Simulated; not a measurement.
# Sn4Er4Rh4, a composed functional +U: a self-consistent calculation at fixed positions

Program: an electronic-structure code (development build), plane waves with its own PAW datasets. The cell is a known structure type with other elements put in, at an estimated volume. It was generated, and needn't be a real material.

## Input

Lengths are in Å, energies in eV and positions fractional. Keys for the starting density, mixing and convergence are left out.

```yaml
crystal:
  lattice:
    - [7.038995, 0.0, 0.0]
    - [0.0, 4.43952, 0.0]
    - [0.0, 0.0, 7.645339]
  atoms:
    - { symbol: Sn, position: [0.301, 0.25, 0.41] }
    - { symbol: Sn, position: [0.199, 0.75, 0.91] }
    - { symbol: Sn, position: [0.801, 0.25, 0.09] }
    - { symbol: Sn, position: [0.699, 0.75, 0.59] }
    - { symbol: Er, position: [0.0, 0.25, 0.7] }
    - { symbol: Er, position: [0.5, 0.75, 0.2] }
    - { symbol: Er, position: [0.5, 0.25, 0.8] }
    - { symbol: Er, position: [0.0, 0.75, 0.3] }
    - { symbol: Rh, position: [0.199, 0.25, 0.09] }
    - { symbol: Rh, position: [0.301, 0.75, 0.59] }
    - { symbol: Rh, position: [0.699, 0.25, 0.41] }
    - { symbol: Rh, position: [0.801, 0.75, 0.91] }
kpoints:
  mp_grid: { grid: [3, 4, 3], shift: [0.0, 0.5, 0.0] }
magnetization:
  spin_polarized: false
scf:
  occupations: { method: gaussian, width: 0.2439 }
hamiltonian:
  pseudopotentials: { kind: paw }
  xc: { exchange: b88, correlation: lda }
  hubbard:
    projectors: all-electron-ortho-atomic
    sites: [{ species: Er, l: f, u_eff: 4.02 }]
basis:
  ecutwfc: 420
```

## Result

- Free energy: -99076.9574 eV per cell, -8256.4131 eV per atom (its zero depends on the PAW datasets)
- Energy extrapolated to zero smearing: -99076.8159 eV per cell
- Valence electrons: 212
- k-points at the start of the run: 8
- Spin: not polarised

Electrons near each atom are the smooth valence density's integral over a sphere (radii in Å: Sn 1.40, Er 1.40, Rh 1.40). The spheres may overlap, only waves up to 11 Å⁻¹ are summed, and the values aren't ionic charges.

| Atom | Electrons |
|---|---|
| Sn 1 | 12.64 |
| Sn 2 | 12.64 |
| Sn 3 | 12.64 |
| Sn 4 | 12.64 |
| Er 5 | 20.19 |
| Er 6 | 20.19 |
| Er 7 | 20.19 |
| Er 8 | 20.19 |
| Rh 9 | 16.51 |
| Rh 10 | 16.51 |
| Rh 11 | 16.51 |
| Rh 12 | 16.51 |

Eigenvalues of the Hubbard occupation matrices (for one spin):

- Er 5 4f: 0.01 0.98 0.98 0.98 0.99 0.99 1.00
- Er 6 4f: 0.01 0.98 0.98 0.98 0.99 0.99 1.00
- Er 7 4f: 0.01 0.98 0.98 0.98 0.99 0.99 1.00
- Er 8 4f: 0.01 0.98 0.98 0.98 0.99 0.99 1.00

Long-wave Fourier components of the smooth valence density, as the integral over the cell of the density times exp(-iG·r), in electrons:

| h k l | d, Å | Re | Im |
|---|---|---|---|
| 1 0 1 | 5.178 | 4.43 | 0.00 |
| 1 0 -1 | 5.178 | 4.43 | 0.00 |
| 0 1 1 | 3.839 | 15.2 | 0.00 |
| 0 1 -1 | 3.839 | -15.2 | 0.00 |
| 0 0 2 | 3.823 | -15.8 | 0.00 |
| 2 0 0 | 3.519 | -4.78 | 0.00 |
| 1 1 1 | 3.370 | -9.03 | 0.00 |
| 1 1 -1 | 3.370 | -9.03 | 0.00 |
| 1 -1 1 | 3.370 | 9.03 | 0.00 |
| 1 -1 -1 | 3.370 | 9.03 | 0.00 |
| 1 0 2 | 3.359 | -9.71 | 0.00 |
| 1 0 -2 | 3.359 | 9.71 | 0.00 |
| 2 0 1 | 3.197 | -3.47 | 0.00 |
| 2 0 -1 | 3.197 | 3.47 | 0.00 |

This state isn't known to be the ground state. Spin polarisation was switched off, and a magnetic state may lie much lower.
